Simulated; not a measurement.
# Cl6Ni2, a composed functional: a self-consistent calculation at fixed positions

Program: an electronic-structure code (development build), plane waves with its own PAW datasets. The cell is a known structure type with other elements put in, at an estimated volume. It was generated, and needn't be a real material.

## Input

Lengths are in Å, energies in eV and positions fractional. Keys for the starting density, mixing and convergence are left out.

```yaml
crystal:
  lattice:
    - [6.060372, 0.0, 0.0]
    - [-3.030186, 5.248441, 0.0]
    - [0.0, 0.0, 5.593353]
  atoms:
    - { symbol: Cl, position: [0.31, 0.0, 0.25] }
    - { symbol: Cl, position: [0.31, 0.31, 0.75] }
    - { symbol: Cl, position: [0.0, 0.31, 0.25] }
    - { symbol: Cl, position: [0.69, 0.0, 0.75] }
    - { symbol: Cl, position: [0.69, 0.69, 0.25] }
    - { symbol: Cl, position: [0.0, 0.69, 0.75] }
    - { symbol: Ni, position: [0.0, 0.0, 0.0] }
    - { symbol: Ni, position: [0.0, 0.0, 0.5] }
kpoints:
  mp_grid: { grid: [4, 4, 3], shift: [0.0, 0.0, 0.0] }
magnetization:
  spin_polarized: false
scf:
  occupations: { method: fermi_dirac }
  lower_state_search: "off"
hamiltonian:
  pseudopotentials: { kind: paw }
  xc: { exchange: { slater: 0.24, pbe: 0.76 }, correlation: pbe }
basis:
  ecutwfc: 420
```

## Result

- Free energy: -18035.9870 eV per cell, -2254.4984 eV per atom (its zero depends on the PAW datasets)
- Energy extrapolated to zero smearing: -18035.8286 eV per cell
- Valence electrons: 78
- k-points at the start of the run: 8
- Spin: not polarised

Electrons near each atom are the smooth valence density's integral over a sphere (radii in Å: Cl 1.28, Ni 1.38). The spheres may overlap, only waves up to 11 Å⁻¹ are summed, and the values aren't ionic charges.

| Atom | Electrons |
|---|---|
| Cl 1 | 6.11 |
| Cl 2 | 6.11 |
| Cl 3 | 6.11 |
| Cl 4 | 6.11 |
| Cl 5 | 6.11 |
| Cl 6 | 6.11 |
| Ni 7 | 17.65 |
| Ni 8 | 17.65 |

Long-wave Fourier components of the smooth valence density, as its integral over the cell times exp(-iG·r), in electrons:

| h k l | d, Å | Re | Im |
|---|---|---|---|
| 0 1 0 | 5.248 | 35.1 | 0.00 |
| 1 0 0 | 5.248 | 35.1 | 0.00 |
| 1 -1 0 | 5.248 | 35.1 | 0.00 |
| 1 1 0 | 3.030 | 16.9 | 0.00 |
| 1 -2 0 | 3.030 | 16.9 | 0.00 |
| 2 -1 0 | 3.030 | 16.9 | 0.00 |
| 0 0 2 | 2.797 | 7.32 | 0.00 |
| 2 -1 1 | 2.664 | 14.4 | 0.00 |
| 2 -1 -1 | 2.664 | -14.4 | 0.00 |
| 1 1 1 | 2.664 | -14.4 | 0.00 |
| 1 1 -1 | 2.664 | 14.4 | 0.00 |
| 1 -2 1 | 2.664 | -14.4 | 0.00 |
| 1 -2 -1 | 2.664 | 14.4 | 0.00 |
| 0 2 0 | 2.624 | 22.2 | 0.00 |

This state isn't known to be the ground state.
